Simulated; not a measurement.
# Cs2ZnNaF6, BLYP: a self-consistent calculation at fixed positions

Program: an electronic-structure code (development build), plane waves with its own PAW datasets. The cell is a known structure type with other elements put in, at an estimated volume. It was generated, and needn't be a real material.

## Input

Lengths are in Å, energies in eV and positions fractional. Keys for the starting density, mixing and convergence are left out.

```yaml
crystal:
  lattice:
    - [0.0, 4.311786, 4.311786]
    - [4.311786, 0.0, 4.311786]
    - [4.311786, 4.311786, 0.0]
  atoms:
    - { symbol: Cs, position: [0.25, 0.25, 0.25] }
    - { symbol: Cs, position: [0.75, 0.75, 0.75] }
    - { symbol: Zn, position: [0.0, 0.0, 0.0] }
    - { symbol: Na, position: [0.5, 0.5, 0.5] }
    - { symbol: F, position: [0.771, 0.229, 0.229] }
    - { symbol: F, position: [0.229, 0.771, 0.229] }
    - { symbol: F, position: [0.229, 0.771, 0.771] }
    - { symbol: F, position: [0.771, 0.229, 0.771] }
    - { symbol: F, position: [0.229, 0.229, 0.771] }
    - { symbol: F, position: [0.771, 0.771, 0.229] }
kpoints:
  mp_grid: { grid: [4, 4, 4], shift: [0.0, 0.0, 0.0] }
magnetization:
  spin_polarized: false
scf:
  occupations: { method: fermi_dirac }
  lower_state_search: "off"
hamiltonian:
  pseudopotentials: { kind: paw }
  xc: blyp
basis:
  ecutwfc: 420
```

## Result

- Free energy: -21069.0956 eV per cell, -2106.9096 eV per atom (its zero depends on the PAW datasets)
- Energy extrapolated to zero smearing: -21068.9745 eV per cell
- Valence electrons: 81
- k-points at the start of the run: 8
- Spin: not polarised

Electrons near each atom are the smooth valence density's integral over a sphere (radii in Å: Cs 1.40, Zn 1.40, Na 1.40, F 0.96). The spheres may overlap, only waves up to 11 Å⁻¹ are summed, and the values aren't ionic charges.

| Atom | Electrons |
|---|---|
| Cs 1 | 6.76 |
| Cs 2 | 6.76 |
| Zn 3 | 11.91 |
| Na 4 | 8.33 |
| F 5 | 6.68 |
| F 6 | 6.68 |
| F 7 | 6.68 |
| F 8 | 6.68 |
| F 9 | 6.68 |
| F 10 | 6.68 |

Long-wave Fourier components of the smooth valence density, as its integral over the cell times exp(-iG·r), in electrons:

| h k l | d, Å | Re | Im |
|---|---|---|---|
| 0 0 1 | 4.979 | 7.45 | 0.00 |
| 0 1 0 | 4.979 | 7.45 | 0.00 |
| 1 0 0 | 4.979 | 7.45 | 0.00 |
| 1 1 1 | 4.979 | 7.45 | 0.00 |
| 0 1 1 | 4.312 | 19.9 | 0.00 |
| 1 0 1 | 4.312 | 19.9 | 0.00 |
| 1 1 0 | 4.312 | 19.9 | 0.00 |
| 1 2 1 | 3.049 | 10.9 | 0.00 |
| 2 1 1 | 3.049 | 10.9 | 0.00 |
| 0 1 -1 | 3.049 | 10.9 | 0.00 |
| 1 0 -1 | 3.049 | 10.9 | 0.00 |
| 1 1 2 | 3.049 | 10.9 | 0.00 |
| 1 -1 0 | 3.049 | 10.9 | 0.00 |
| 0 1 2 | 2.600 | 0.17 | 0.00 |

This state isn't known to be the ground state.
